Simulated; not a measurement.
# Fe2Ni4O8, PBE: a self-consistent calculation at fixed positions

Program: an electronic-structure code (development build), plane waves with its own PAW datasets. The cell is a known structure type with other elements put in, at an estimated volume. It was generated, and needn't be a real material.

## Input

Lengths are in Å, energies in eV and positions fractional. Keys for the starting density, mixing and convergence are left out.

```yaml
crystal:
  lattice:
    - [0.0, 4.00690723, 4.00690723]
    - [4.00690723, 0.0, 4.00690723]
    - [4.00690723, 4.00690723, 0.0]
  atoms:
    - { symbol: Fe, position: [0.125, 0.125, 0.125] }
    - { symbol: Fe, position: [0.875, 0.875, 0.875] }
    - { symbol: Ni, position: [0.5, 0.5, 0.5] }
    - { symbol: Ni, position: [0.0, 0.5, 0.5] }
    - { symbol: Ni, position: [0.5, 0.5, 0.0] }
    - { symbol: Ni, position: [0.5, 0.0, 0.5] }
    - { symbol: O, position: [0.26121, 0.26121, 0.26121] }
    - { symbol: O, position: [0.28363, 0.73879, 0.73879] }
    - { symbol: O, position: [0.26121, 0.26121, 0.71637] }
    - { symbol: O, position: [0.73879, 0.28363, 0.73879] }
    - { symbol: O, position: [0.71637, 0.26121, 0.26121] }
    - { symbol: O, position: [0.73879, 0.73879, 0.73879] }
    - { symbol: O, position: [0.26121, 0.71637, 0.26121] }
    - { symbol: O, position: [0.73879, 0.73879, 0.28363] }
kpoints:
  mp_grid: { grid: [4, 4, 4], shift: [0.0, 0.0, 0.0] }
magnetization:
  spin_polarized: true
scf:
  occupations: { method: fermi_dirac, width: 0.0135 }
hamiltonian:
  pseudopotentials: { kind: paw }
  xc: pbe
basis:
  ecutwfc: 420
```

## Result

- Free energy: -36852.7705 eV per cell, -2632.3407 eV per atom (its zero depends on the PAW datasets)
- Energy extrapolated to zero smearing: -36852.7693 eV per cell
- Valence electrons: 152
- k-points at the start of the run: 8
- Spin: collinear
- Total spin moment of the cell: about 4.0 μB

Electrons near each atom are the smooth valence density's integral over a sphere (radii in Å: Fe 1.40, Ni 1.38, O 0.95). The spheres may overlap, only waves up to 11 Å⁻¹ are summed, and the values aren't ionic charges. The spin moments are the program's own, from other spheres that don't overlap.

| Atom | Electrons | Spin moment, μB |
|---|---|---|
| Fe 1 | 16.22 | 3.11 |
| Fe 2 | 16.22 | 3.11 |
| Ni 3 | 18.75 | -0.81 |
| Ni 4 | 18.75 | -0.81 |
| Ni 5 | 18.75 | -0.81 |
| Ni 6 | 18.75 | -0.81 |
| O 7 | 5.75 | 0.02 |
| O 8 | 5.75 | 0.02 |
| O 9 | 5.75 | 0.02 |
| O 10 | 5.75 | 0.02 |
| O 11 | 5.75 | 0.02 |
| O 12 | 5.75 | 0.02 |
| O 13 | 5.75 | 0.02 |
| O 14 | 5.75 | 0.02 |

Long-wave Fourier components of the smooth valence density, as its integral over the cell times exp(-iG·r), in electrons:

| h k l | d, Å | Re | Im |
|---|---|---|---|
| 0 0 1 | 4.627 | -16.7 | 0.00 |
| 0 1 0 | 4.627 | -16.7 | 0.00 |
| 1 0 0 | 4.627 | -16.7 | 0.00 |
| 1 1 1 | 4.627 | 16.7 | 0.00 |
| 0 1 -1 | 2.833 | 22.5 | 0.00 |
| 1 0 -1 | 2.833 | 22.5 | 0.00 |
| 1 1 2 | 2.833 | -22.5 | 0.00 |
| 1 2 1 | 2.833 | -22.5 | 0.00 |
| 1 -1 0 | 2.833 | 22.5 | 0.00 |
| 2 1 1 | 2.833 | -22.5 | 0.00 |
| 0 1 2 | 2.416 | -36.9 | 0.00 |
| 0 2 1 | 2.416 | -36.9 | 0.00 |
| 1 0 2 | 2.416 | -36.9 | 0.00 |
| 1 1 -1 | 2.416 | 36.9 | 0.00 |

This state isn't known to be the ground state.
